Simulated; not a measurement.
# Bi4FeS7, PBE: a self-consistent calculation at fixed positions

Program: an electronic-structure code (development build), plane waves with its own PAW datasets. The cell is strained, with displaced atoms. It was generated, and needn't be a real material.

## Input

Lengths are in Å, energies in eV and positions fractional. Keys for the starting density, mixing and convergence are left out.

```yaml
crystal:
  lattice:
    - [-0.001807, 3.864996, 0.004732]
    - [6.221043, -1.935405, -0.000224]
    - [2.858031, -0.014992, -11.154189]
  atoms:
    - { symbol: Bi, position: [0.178789, 0.267501, 0.074598] }
    - { symbol: Bi, position: [0.896115, 0.753587, 0.932357] }
    - { symbol: Bi, position: [0.331628, 0.637398, 0.345948] }
    - { symbol: Bi, position: [0.680389, 0.359993, 0.661367] }
    - { symbol: Fe, position: [0.008678, 0.976833, 0.496697] }
    - { symbol: S, position: [0.960651, 0.94639, 0.306933] }
    - { symbol: S, position: [0.05141, 0.040264, 0.691158] }
    - { symbol: S, position: [0.281192, 0.514494, 0.854725] }
    - { symbol: S, position: [0.73079, 0.491982, 0.132959] }
    - { symbol: S, position: [0.349771, 0.684256, 0.547379] }
    - { symbol: S, position: [0.604694, 0.279164, 0.456802] }
    - { symbol: S, position: [0.495062, 0.01656, 0.979389] }
kpoints:
  mp_grid: { grid: [5, 3, 2], shift: [0.5, 0.5, 0.0] }
magnetization:
  spin_polarized: false
scf:
  occupations: { method: fermi_dirac }
  lower_state_search: "off"
hamiltonian:
  pseudopotentials: { kind: paw }
  xc: pbe
basis:
  ecutwfc: 420
```

## Result

- Free energy: -60382.2854 eV per cell, -5031.8571 eV per atom (its zero depends on the PAW datasets)
- Energy extrapolated to zero smearing: -60382.1979 eV per cell
- Valence electrons: 118
- k-points at the start of the run: 16
- Spin: not polarised

Electrons near each atom are the smooth valence density's integral over a sphere (radii in Å: Bi 1.40, Fe 1.40, S 1.32). The spheres may overlap, only waves up to 11 Å⁻¹ are summed, and the values aren't ionic charges.

| Atom | Electrons |
|---|---|
| Bi 1 | 12.85 |
| Bi 2 | 12.83 |
| Bi 3 | 12.79 |
| Bi 4 | 12.72 |
| Fe 5 | 15.53 |
| S 6 | 5.39 |
| S 7 | 5.31 |
| S 8 | 5.34 |
| S 9 | 5.52 |
| S 10 | 5.40 |
| S 11 | 5.30 |
| S 12 | 5.36 |

Long-wave Fourier components of the smooth valence density, as its integral over the cell times exp(-iG·r), in electrons:

| h k l | d, Å | Re | Im |
|---|---|---|---|
| 0 0 1 | 11.155 | -7.53 | 0.64 |
| 0 1 0 | 6.026 | -0.90 | 1.77 |
| 0 1 1 | 5.955 | -3.83 | -1.73 |
| 0 0 2 | 5.578 | 23.5 | 1.26 |
| 0 1 -1 | 4.825 | -12.8 | -2.59 |
| 0 1 2 | 4.718 | -14.4 | 5.30 |
| 0 0 3 | 3.718 | 9.17 | -1.44 |
| 1 -1 0 | 3.681 | 19.7 | -5.68 |
| 1 0 0 | 3.680 | 12.8 | -4.13 |
| 0 1 -2 | 3.665 | 40.8 | -0.27 |
| 0 1 3 | 3.587 | -29.3 | 1.85 |
| 1 -1 -1 | 3.579 | -10.9 | 2.02 |
| 1 0 1 | 3.574 | -11.0 | 0.13 |
| 1 0 -1 | 3.421 | 11.5 | -1.34 |

This state isn't known to be the ground state.
